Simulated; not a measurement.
# Re2O4, PBE +U with spin-orbit coupling: a self-consistent calculation at fixed positions

Program: an electronic-structure code (development build), plane waves with its own PAW datasets. The cell is a known structure type with other elements put in, at an estimated volume. It was generated, and needn't be a real material.

## Input

Lengths are in Å, energies in eV and positions fractional. Keys for the starting density, mixing and convergence are left out.

```yaml
crystal:
  lattice:
    - [4.717905, 0.0, 0.0]
    - [0.0, 4.717905, 0.0]
    - [0.0, 0.0, 3.10132276]
  atoms:
    - { symbol: Re, position: [0.0, 0.0, 0.0] }
    - { symbol: Re, position: [0.5, 0.5, 0.5] }
    - { symbol: O, position: [0.304, 0.304, 0.0] }
    - { symbol: O, position: [0.696, 0.696, 0.0] }
    - { symbol: O, position: [0.804, 0.196, 0.5] }
    - { symbol: O, position: [0.196, 0.804, 0.5] }
kpoints:
  mp_grid: { grid: [4, 4, 6], shift: [0.0, 0.0, 0.5] }
magnetization:
  noncollinear: true
  spin_orbit: true
scf:
  occupations: { method: fermi_dirac, width: 0.0225 }
hamiltonian:
  pseudopotentials: { kind: paw_fr }
  xc: pbe
  hubbard:
    projectors: all-electron-ortho-atomic
    sites: [{ species: Re, l: d, u_eff: 3.04 }]
basis:
  ecutwfc: 420
```

## Result

- Free energy: -24050.7042 eV per cell, -4008.4507 eV per atom (its zero depends on the PAW datasets)
- Energy extrapolated to zero smearing: -24050.7025 eV per cell
- Valence electrons: 54
- k-points at the start of the run: 48 (the crystal's symmetry wasn't imposed)
- Spin: spinor wavefunctions, with every site's spin moment under 0.01 μB

Electrons near each atom are the smooth valence density's integral over a sphere (radii in Å: Re 1.40, O 0.95). The spheres may overlap, only waves up to 11 Å⁻¹ are summed, and the values aren't ionic charges.

| Atom | Electrons |
|---|---|
| Re 1 | 13.98 |
| Re 2 | 13.97 |
| O 3 | 5.78 |
| O 4 | 5.78 |
| O 5 | 5.78 |
| O 6 | 5.78 |

Eigenvalues of the Hubbard occupation matrices (spin and orbital together):

- Re 1 5d: 0.24 0.24 0.33 0.33 0.34 0.34 0.69 0.69 0.94 0.94
- Re 2 5d: 0.24 0.24 0.33 0.33 0.35 0.35 0.65 0.65 0.95 0.95

Long-wave Fourier components of the smooth valence density, as its integral over the cell times exp(-iG·r), in electrons:

| h k l | d, Å | Re | Im |
|---|---|---|---|
| 1 1 0 | 3.336 | 19.9 | 0.00 |
| 1 -1 0 | 3.336 | 19.9 | 0.00 |
| 0 1 1 | 2.591 | 8.43 | 0.00 |
| 0 1 -1 | 2.591 | 8.43 | 0.00 |
| 1 0 1 | 2.591 | 8.43 | 0.00 |
| 1 0 -1 | 2.591 | 8.43 | 0.00 |
| 0 2 0 | 2.359 | 0.77 | 0.00 |
| 2 0 0 | 2.359 | 0.77 | 0.00 |
| 1 1 1 | 2.271 | -12.4 | 0.00 |
| 1 1 -1 | 2.271 | -12.4 | 0.00 |
| 1 -1 1 | 2.271 | 12.4 | 0.00 |
| 1 -1 -1 | 2.271 | 12.4 | 0.00 |
| 1 2 0 | 2.110 | 7.80 | 0.00 |
| 1 -2 0 | 2.110 | -7.78 | 0.00 |

A later search on this cell and these settings reached a state 234 meV per atom lower, so the state above isn't the ground state.
